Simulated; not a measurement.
# Nb4Se8Ga, LDA: a self-consistent calculation at fixed positions

Program: an electronic-structure code (development build), plane waves with its own PAW datasets. The cell matches entry 1008802 of the Crystallography Open Database, at 0.983 times its volume per atom.

## Input

Lengths are in Å, energies in eV and positions fractional. Keys for the starting density, mixing and convergence are left out.

```yaml
crystal:
  lattice:
    - [0.0, 5.179434, 5.179434]
    - [5.179434, 0.0, 5.179434]
    - [5.179434, 5.179434, 0.0]
  atoms:
    - { symbol: Nb, position: [0.3969, 0.3969, 0.3969] }
    - { symbol: Nb, position: [0.8093, 0.3969, 0.3969] }
    - { symbol: Nb, position: [0.3969, 0.3969, 0.8093] }
    - { symbol: Nb, position: [0.3969, 0.8093, 0.3969] }
    - { symbol: Se, position: [0.6357, 0.6357, 0.6357] }
    - { symbol: Se, position: [0.0929, 0.6357, 0.6357] }
    - { symbol: Se, position: [0.6357, 0.6357, 0.0929] }
    - { symbol: Se, position: [0.6357, 0.0929, 0.6357] }
    - { symbol: Se, position: [0.1344, 0.1344, 0.1344] }
    - { symbol: Se, position: [0.5968, 0.1344, 0.1344] }
    - { symbol: Se, position: [0.1344, 0.1344, 0.5968] }
    - { symbol: Se, position: [0.1344, 0.5968, 0.1344] }
    - { symbol: Ga, position: [0.0, 0.0, 0.0] }
kpoints:
  mp_grid: { grid: [3, 3, 3], shift: [0.0, 0.0, 0.0] }
magnetization:
  spin_polarized: false
scf:
  occupations: { method: gaussian, width: 0.1503 }
  lower_state_search: "off"
hamiltonian:
  pseudopotentials: { kind: paw }
  xc: lda
basis:
  ecutwfc: 420
```

## Result

- Free energy: -64554.5073 eV per cell, -4965.7313 eV per atom (its zero depends on the PAW datasets)
- Energy extrapolated to zero smearing: -64554.4725 eV per cell
- Valence electrons: 193
- k-points at the start of the run: 4
- Spin: not polarised

Electrons near each atom are the smooth valence density's integral over a sphere (radii in Å: Nb 1.40, Se 1.40, Ga 1.40). The spheres may overlap, only waves up to 11 Å⁻¹ are summed, and the values aren't ionic charges.

| Atom | Electrons |
|---|---|
| Nb 1 | 11.45 |
| Nb 2 | 11.45 |
| Nb 3 | 11.45 |
| Nb 4 | 11.45 |
| Se 5 | 15.23 |
| Se 6 | 15.23 |
| Se 7 | 15.23 |
| Se 8 | 15.23 |
| Se 9 | 15.14 |
| Se 10 | 15.14 |
| Se 11 | 15.14 |
| Se 12 | 15.14 |
| Ga 13 | 12.22 |

Long-wave Fourier components of the smooth valence density, as its integral over the cell times exp(-iG·r), in electrons:

| h k l | d, Å | Re | Im |
|---|---|---|---|
| 0 0 1 | 5.981 | -9.88 | -8.89 |
| 0 1 0 | 5.981 | -9.88 | -8.89 |
| 1 0 0 | 5.981 | -9.88 | -8.89 |
| 1 1 1 | 5.981 | -9.88 | 8.89 |
| 0 1 1 | 5.179 | 8.41 | 0.00 |
| 1 0 1 | 5.179 | 8.41 | 0.00 |
| 1 1 0 | 5.179 | 8.41 | 0.00 |
| 0 1 -1 | 3.662 | 13.8 | 0.00 |
| 1 0 -1 | 3.662 | 13.8 | 0.00 |
| 1 1 2 | 3.662 | 13.8 | 0.00 |
| 1 2 1 | 3.662 | 13.8 | 0.00 |
| 1 -1 0 | 3.662 | 13.8 | 0.00 |
| 2 1 1 | 3.662 | 13.8 | 0.00 |
| 0 1 2 | 3.123 | 15.6 | -9.87 |

This state isn't known to be the ground state.
